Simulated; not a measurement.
# Y2Sn2Au2, PBE: a self-consistent calculation at fixed positions

Program: an electronic-structure code (development build), plane waves with its own PAW datasets. The cell is a known structure type with other elements put in, at an estimated volume. It was generated, and needn't be a real material.

## Input

Lengths are in Å, energies in eV and positions fractional. Keys for the starting density, mixing and convergence are left out.

```yaml
crystal:
  lattice:
    - [2.331894, 4.038957, 0.0]
    - [-2.331894, 4.038957, 0.0]
    - [0.0, 0.0, 7.612818]
  atoms:
    - { symbol: "Y", position: [0.0, 0.0, 0.02326] }
    - { symbol: "Y", position: [0.0, 0.0, 0.52326] }
    - { symbol: Sn, position: [0.6667, 0.6666, 0.8014] }
    - { symbol: Sn, position: [0.3334, 0.3333, 0.3014] }
    - { symbol: Au, position: [0.6667, 0.6666, 0.22] }
    - { symbol: Au, position: [0.3334, 0.3333, 0.72] }
kpoints:
  mp_grid: { grid: [5, 5, 3], shift: [0.0, 0.0, 0.5] }
magnetization:
  spin_polarized: false
scf:
  occupations: { method: fermi_dirac, width: 0.0774 }
  lower_state_search: "off"
hamiltonian:
  pseudopotentials: { kind: paw }
  xc: pbe
basis:
  ecutwfc: 420
```

## Result

- Free energy: -46049.3963 eV per cell, -7674.8994 eV per atom (its zero depends on the PAW datasets)
- Energy extrapolated to zero smearing: -46049.3850 eV per cell
- Valence electrons: 88
- k-points at the start of the run: 24
- Spin: not polarised

Electrons near each atom are the smooth valence density's integral over a sphere (radii in Å: Y 1.40, Sn 1.40, Au 1.40). The spheres may overlap, only waves up to 11 Å⁻¹ are summed, and the values aren't ionic charges.

| Atom | Electrons |
|---|---|
| Y 1 | 8.82 |
| Y 2 | 8.82 |
| Sn 3 | 12.39 |
| Sn 4 | 12.39 |
| Au 5 | 17.93 |
| Au 6 | 17.93 |

Long-wave Fourier components of the smooth valence density, as its integral over the cell times exp(-iG·r), in electrons:

| h k l | d, Å | Re | Im |
|---|---|---|---|
| 0 1 0 | 4.039 | -10.7 | -0.01 |
| 1 0 0 | 4.039 | -10.7 | 0.01 |
| 1 1 0 | 4.039 | -10.7 | 0.00 |
| 0 0 2 | 3.806 | -28.8 | -2.33 |
| 0 1 1 | 3.568 | 7.44 | 9.52 |
| 0 1 -1 | 3.568 | -7.44 | 9.52 |
| 1 0 1 | 3.568 | 7.44 | 9.52 |
| 1 0 -1 | 3.568 | -7.44 | 9.52 |
| 1 1 1 | 3.568 | -7.44 | -9.52 |
| 1 1 -1 | 3.568 | 7.44 | -9.52 |
| 0 1 2 | 2.770 | 25.1 | -3.32 |
| 0 1 -2 | 2.770 | 25.1 | 3.34 |
| 1 0 2 | 2.770 | 25.1 | -3.34 |
| 1 0 -2 | 2.770 | 25.1 | 3.32 |

This state isn't known to be the ground state.
